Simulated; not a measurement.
# Hf4C4, r2SCAN: a self-consistent calculation at fixed positions

Program: an electronic-structure code (development build), plane waves with its own PAW datasets. The cell is a known structure type with other elements put in, at an estimated volume, with no exact symmetry. It was generated, and needn't be a real material.

## Input

Lengths are in Å, energies in eV and positions fractional. Keys for the starting density, mixing and convergence are left out.

```yaml
crystal:
  lattice:
    - [-2.21506536, -0.06302508, 2.21092014]
    - [2.18251778, -4.57168443, 2.30442171]
    - [2.24217895, 4.50529545, 2.11198357]
  atoms:
    - { symbol: Hf, position: [0.003602, 0.010174, 0.022084] }
    - { symbol: Hf, position: [0.980159, 0.479378, 0.479338] }
    - { symbol: Hf, position: [0.548453, 0.000601, 0.493938] }
    - { symbol: Hf, position: [0.503732, 0.506008, 0.991485] }
    - { symbol: C, position: [0.00271, 0.252166, 0.756759] }
    - { symbol: C, position: [0.997648, 0.754299, 0.269324] }
    - { symbol: C, position: [0.4678, 0.239253, 0.23028] }
    - { symbol: C, position: [0.476778, 0.74528, 0.744243] }
kpoints:
  mp_grid: { grid: [6, 4, 4], shift: [0.5, 0.0, 0.0] }
magnetization:
  spin_polarized: false
scf:
  occupations: { method: fermi_dirac }
  lower_state_search: "off"
hamiltonian:
  pseudopotentials: { kind: paw }
  xc: r2scan
basis:
  ecutwfc: 500
```

## Result

- Free energy: -63945.0265 eV per cell, -7993.1283 eV per atom (its zero depends on the PAW datasets)
- Energy extrapolated to zero smearing: -63945.0142 eV per cell
- Valence electrons: 120
- k-points at the start of the run: 48
- Spin: not polarised

Electrons near each atom are the smooth valence density's integral over a sphere (radii in Å: Hf 1.40, C 1.06). The spheres may overlap, only waves up to 11 Å⁻¹ are summed, and the values aren't ionic charges.

| Atom | Electrons |
|---|---|
| Hf 1 | 24.77 |
| Hf 2 | 24.64 |
| Hf 3 | 24.72 |
| Hf 4 | 24.63 |
| C 5 | 4.12 |
| C 6 | 4.18 |
| C 7 | 4.30 |
| C 8 | 4.00 |

Long-wave Fourier components of the smooth valence density, as its integral over the cell times exp(-iG·r), in electrons:

| h k l | d, Å | Re | Im |
|---|---|---|---|
| 0 1 0 | 5.198 | 0.35 | -3.55 |
| 0 0 1 | 5.097 | -0.01 | -5.55 |
| 0 1 -1 | 4.535 | 0.06 | 3.85 |
| 1 0 0 | 3.128 | 0.77 | 6.74 |
| 0 1 1 | 3.125 | -0.92 | -1.13 |
| 0 2 -1 | 2.744 | 0.11 | -3.36 |
| 1 1 0 | 2.705 | 0.92 | -1.55 |
| 0 1 -2 | 2.700 | 0.56 | 6.66 |
| 1 0 -1 | 2.695 | -1.31 | -2.30 |
| 1 -1 0 | 2.656 | 0.87 | 5.68 |
| 1 0 1 | 2.637 | -0.66 | -11.3 |
| 1 1 -1 | 2.624 | 53.8 | -5.30 |
| 0 2 0 | 2.599 | 53.9 | 0.48 |
| 0 0 2 | 2.549 | 52.7 | 2.59 |

This state isn't known to be the ground state.
